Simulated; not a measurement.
# O2Li, r2SCAN: a self-consistent calculation at fixed positions

Program: an electronic-structure code (development build), plane waves with its own PAW datasets. The system is an isolated atom, molecule or cluster in a periodic box.

## Input

Lengths are in Å, energies in eV and positions fractional. Keys for the starting density, mixing and convergence are left out.

```yaml
crystal:
  lattice:
    - [13.315831, 0.0, 0.0]
    - [0.0, 10.879859, 0.0]
    - [0.0, 0.0, 11.397736]
  atoms:
    - { symbol: O, position: [0.397571034, 0.495438981, 0.480062478] }
    - { symbol: Li, position: [0.486865809, 0.486586154, 0.535522765] }
    - { symbol: O, position: [0.602428966, 0.513413846, 0.464477235] }
kpoints:
  mp_grid: { grid: [1, 1, 1], shift: [0.0, 0.0, 0.0] }
magnetization:
  spin_polarized: true
scf:
  occupations: { method: fermi_dirac, width: 0.0538 }
hamiltonian:
  pseudopotentials: { kind: paw }
  xc: r2scan
basis:
  ecutwfc: 500
```

## Result

- Free energy: -1333.4409 eV per cell, -444.4803 eV per atom (its zero depends on the PAW datasets)
- Energy extrapolated to zero smearing: -1333.4409 eV per cell
- Valence electrons: 15
- k-points at the start of the run: 1
- Spin: collinear
- Total spin moment of the cell: about 3.0 μB

Electrons near each atom are the smooth valence density's integral over a sphere (radii in Å: O 0.95, Li 1.40). The spheres may overlap, only waves up to 11 Å⁻¹ are summed, and the values aren't ionic charges. The spin moments are the program's own, from other spheres that don't overlap.

| Atom | Electrons | Spin moment, μB |
|---|---|---|
| O 1 | 5.39 | 0.83 |
| Li 2 | 5.76 | 0.03 |
| O 3 | 5.19 | 1.28 |

Long-wave Fourier components of the smooth valence density, as its integral over the cell times exp(-iG·r), in electrons:

| h k l | d, Å | Re | Im |
|---|---|---|---|
| 1 0 0 | 13.316 | -12.2 | -0.30 |
| 0 0 1 | 11.398 | -14.4 | -1.62 |
| 0 1 0 | 10.880 | -14.5 | 0.14 |
| 1 0 1 | 8.659 | 12.1 | 1.54 |
| 1 0 -1 | 8.659 | 11.3 | -0.83 |
| 1 1 0 | 8.425 | 11.4 | 0.20 |
| 1 -1 0 | 8.425 | 12.3 | 0.35 |
| 0 1 1 | 7.870 | 14.0 | 1.43 |
| 0 1 -1 | 7.870 | 13.8 | -1.69 |
| 1 1 1 | 6.775 | -11.5 | -1.32 |
| 1 1 -1 | 6.775 | -10.5 | 0.78 |
| 1 -1 1 | 6.775 | -12.1 | -1.63 |
| 1 -1 -1 | 6.775 | -11.5 | 0.83 |
| 2 0 0 | 6.658 | 5.51 | 0.55 |

This state isn't known to be the ground state.
